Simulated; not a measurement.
# RhCl4Tl2, a composed functional: a self-consistent calculation at fixed positions

Program: an electronic-structure code (development build), plane waves with its own PAW datasets. The cell is a known structure type with other elements put in, then strained and with its atoms displaced. It was generated, and needn't be a real material.

## Input

Lengths are in Å, energies in eV and positions fractional. Keys for the starting density, mixing and convergence are left out.

```yaml
crystal:
  lattice:
    - [7.355138, 0.00529, 0.069848]
    - [0.00529, 7.325513, 0.081122]
    - [0.041755, 0.048494, 4.335316]
  atoms:
    - { symbol: Rh, position: [0.009439, 0.008485, 0.980922] }
    - { symbol: Cl, position: [0.224999, 0.237143, 0.036379] }
    - { symbol: Cl, position: [0.774252, 0.224719, 0.962721] }
    - { symbol: Cl, position: [0.740913, 0.759912, 0.999577] }
    - { symbol: Cl, position: [0.223944, 0.772233, 0.004553] }
    - { symbol: Tl, position: [0.979911, 0.50684, 0.529417] }
    - { symbol: Tl, position: [0.499771, 0.008523, 0.507603] }
kpoints:
  mp_grid: { grid: [3, 3, 4], shift: [0.5, 0.0, 0.5] }
magnetization:
  spin_polarized: false
scf:
  occupations: { method: fermi_dirac }
  lower_state_search: "off"
hamiltonian:
  pseudopotentials: { kind: paw }
  xc:
    exchange: { pbe: { weight: 1.0, kappa: 0.761, mu: 0.2603 } }
    correlation: pbesol
basis:
  ecutwfc: 420
```

## Result

- Free energy: -33856.0657 eV per cell, -4836.5808 eV per atom (its zero depends on the PAW datasets)
- Energy extrapolated to zero smearing: -33855.9355 eV per cell
- Valence electrons: 71
- k-points at the start of the run: 18
- Spin: not polarised

Electrons near each atom are the smooth valence density's integral over a sphere (radii in Å: Rh 1.40, Cl 1.28, Tl 1.40). The spheres may overlap, only waves up to 11 Å⁻¹ are summed, and the values aren't ionic charges.

| Atom | Electrons |
|---|---|
| Rh 1 | 16.01 |
| Cl 2 | 6.20 |
| Cl 3 | 6.21 |
| Cl 4 | 6.13 |
| Cl 5 | 6.19 |
| Tl 6 | 11.09 |
| Tl 7 | 11.09 |

Long-wave Fourier components of the smooth valence density, as its integral over the cell times exp(-iG·r), in electrons:

| h k l | d, Å | Re | Im |
|---|---|---|---|
| 1 0 0 | 7.354 | 18.0 | 0.59 |
| 0 1 0 | 7.324 | 18.3 | -0.88 |
| 1 1 0 | 5.192 | -5.92 | -3.07 |
| 1 -1 0 | 5.187 | -5.32 | -1.20 |
| 0 0 1 | 4.334 | 14.9 | 3.62 |
| 0 1 1 | 3.767 | 14.3 | 0.12 |
| 1 0 1 | 3.765 | 12.0 | 0.90 |
| 1 0 -1 | 3.703 | 16.4 | -4.19 |
| 0 1 -1 | 3.694 | 13.8 | -0.67 |
| 2 0 0 | 3.677 | 11.3 | -1.36 |
| 0 2 0 | 3.662 | 11.3 | -3.25 |
| 1 1 1 | 3.376 | 26.8 | -0.57 |
| 1 -1 -1 | 3.329 | 26.7 | 4.41 |
| 1 -1 1 | 3.322 | 26.7 | 0.34 |

This state isn't known to be the ground state.
